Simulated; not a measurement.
# P2Cu2Th, r2SCAN: a self-consistent calculation at fixed positions

Program: an electronic-structure code (development build), plane waves with its own PAW datasets. The cell is strained, with displaced atoms. It was generated, and needn't be a real material.

## Input

Lengths are in Å, energies in eV and positions fractional. Keys for the starting density, mixing and convergence are left out.

```yaml
crystal:
  lattice:
    - [1.992154, 3.259149, 0.049116]
    - [-2.170094, 3.361883, 0.028964]
    - [0.032364, 0.072398, 6.424002]
  atoms:
    - { symbol: P, position: [0.354142, 0.320561, 0.280702] }
    - { symbol: P, position: [0.694635, 0.649042, 0.73456] }
    - { symbol: Cu, position: [0.363103, 0.297433, 0.637206] }
    - { symbol: Cu, position: [0.672676, 0.631891, 0.362959] }
    - { symbol: Th, position: [0.02655, 0.969185, 0.016197] }
kpoints:
  mp_grid: { grid: [5, 5, 3], shift: [0.0, 0.5, 0.0] }
magnetization:
  spin_polarized: false
scf:
  occupations: { method: fermi_dirac, width: 0.0856 }
  lower_state_search: "off"
hamiltonian:
  pseudopotentials: { kind: paw }
  xc: r2scan
basis:
  ecutwfc: 500
```

## Result

- Free energy: -28029.3946 eV per cell, -5605.8789 eV per atom (its zero depends on the PAW datasets)
- Energy extrapolated to zero smearing: -28029.3914 eV per cell
- Valence electrons: 60
- k-points at the start of the run: 38
- Spin: not polarised

Electrons near each atom are the smooth valence density's integral over a sphere (radii in Å: P 1.39, Cu 1.40, Th 1.40). The spheres may overlap, only waves up to 11 Å⁻¹ are summed, and the values aren't ionic charges.

| Atom | Electrons |
|---|---|
| P 1 | 5.02 |
| P 2 | 4.83 |
| Cu 3 | 18.80 |
| Cu 4 | 18.90 |
| Th 5 | 8.58 |

Long-wave Fourier components of the smooth valence density, as its integral over the cell times exp(-iG·r), in electrons:

| h k l | d, Å | Re | Im |
|---|---|---|---|
| 0 0 1 | 6.422 | -15.3 | -0.84 |
| 0 1 0 | 3.605 | -12.6 | -2.66 |
| 1 0 0 | 3.441 | -14.7 | 1.47 |
| 1 1 0 | 3.307 | -10.8 | -1.19 |
| 0 0 2 | 3.211 | -4.37 | -0.52 |
| 0 1 1 | 3.148 | 29.4 | 6.69 |
| 0 1 -1 | 3.139 | -2.10 | -0.46 |
| 1 0 1 | 3.060 | 29.8 | -3.69 |
| 1 0 -1 | 3.007 | -0.41 | 0.25 |
| 1 1 1 | 2.968 | -4.62 | -1.90 |
| 1 1 -1 | 2.912 | 28.4 | 3.54 |
| 0 1 2 | 2.402 | -16.3 | -4.48 |
| 0 1 -2 | 2.394 | 26.1 | 6.30 |
| 1 0 2 | 2.373 | -15.5 | 1.06 |

This state isn't known to be the ground state.
